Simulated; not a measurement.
# Sb4Co4Y4, a composed functional: a self-consistent calculation at fixed positions

Program: an electronic-structure code (development build), plane waves with its own PAW datasets. The cell is a known structure type with other elements put in, then strained and with its atoms displaced. It was generated, and needn't be a real material.

## Input

Lengths are in Å, energies in eV and positions fractional. Keys for the starting density, mixing and convergence are left out.

```yaml
crystal:
  lattice:
    - [6.969288, 0.032579, -0.045259]
    - [0.020294, 4.414917, 0.114974]
    - [-0.048739, 0.198763, 7.839991]
  atoms:
    - { symbol: Sb, position: [0.286817, 0.247811, 0.39991] }
    - { symbol: Sb, position: [0.204776, 0.769149, 0.915398] }
    - { symbol: Sb, position: [0.818575, 0.230895, 0.098414] }
    - { symbol: Sb, position: [0.686055, 0.756295, 0.585544] }
    - { symbol: Co, position: [0.218674, 0.24022, 0.086002] }
    - { symbol: Co, position: [0.285801, 0.750758, 0.594127] }
    - { symbol: Co, position: [0.682703, 0.236713, 0.408592] }
    - { symbol: Co, position: [0.799533, 0.736305, 0.917453] }
    - { symbol: "Y", position: [0.98249, 0.256253, 0.710933] }
    - { symbol: "Y", position: [0.508919, 0.783648, 0.20072] }
    - { symbol: "Y", position: [0.4813, 0.234705, 0.808206] }
    - { symbol: "Y", position: [0.008133, 0.755597, 0.292056] }
kpoints:
  mp_grid: { grid: [3, 4, 3], shift: [0.5, 0.5, 0.5] }
magnetization:
  spin_polarized: false
scf:
  occupations: { method: cold, width: 0.0177 }
  lower_state_search: "off"
hamiltonian:
  pseudopotentials: { kind: paw }
  xc: { exchange: r2scan, correlation: pbesol }
basis:
  ecutwfc: 500
```

## Result

- Free energy: -62049.4405 eV per cell, -5170.7867 eV per atom (its zero depends on the PAW datasets)
- Energy extrapolated to zero smearing: -62049.4402 eV per cell
- Valence electrons: 172
- k-points at the start of the run: 18
- Spin: not polarised

Electrons near each atom are the smooth valence density's integral over a sphere (radii in Å: Sb 1.40, Co 1.39, Y 1.40). The spheres may overlap, only waves up to 11 Å⁻¹ are summed, and the values aren't ionic charges.

| Atom | Electrons |
|---|---|
| Sb 1 | 13.38 |
| Sb 2 | 13.44 |
| Sb 3 | 13.41 |
| Sb 4 | 13.33 |
| Co 5 | 16.85 |
| Co 6 | 16.66 |
| Co 7 | 16.72 |
| Co 8 | 16.67 |
| Y 9 | 8.88 |
| Y 10 | 8.91 |
| Y 11 | 8.91 |
| Y 12 | 8.94 |

Long-wave Fourier components of the smooth valence density, as its integral over the cell times exp(-iG·r), in electrons:

| h k l | d, Å | Re | Im |
|---|---|---|---|
| 0 0 1 | 7.832 | 2.58 | -2.26 |
| 1 0 0 | 6.969 | -1.08 | -2.89 |
| 1 0 -1 | 5.240 | 18.1 | -1.45 |
| 1 0 1 | 5.173 | 19.3 | -0.52 |
| 0 1 0 | 4.410 | 6.61 | -0.11 |
| 0 1 1 | 3.930 | -26.7 | -3.25 |
| 0 0 2 | 3.916 | 19.8 | 0.33 |
| 0 1 -1 | 3.761 | 28.5 | 2.53 |
| 1 1 0 | 3.743 | -3.13 | 0.29 |
| 1 -1 0 | 3.710 | -0.94 | -2.01 |
| 2 0 0 | 3.484 | -51.7 | -0.60 |
| 1 0 -2 | 3.433 | 10.1 | 1.57 |
| 1 1 1 | 3.426 | -9.81 | -1.10 |
| 1 -1 -1 | 3.420 | 13.3 | -1.02 |

This state isn't known to be the ground state.
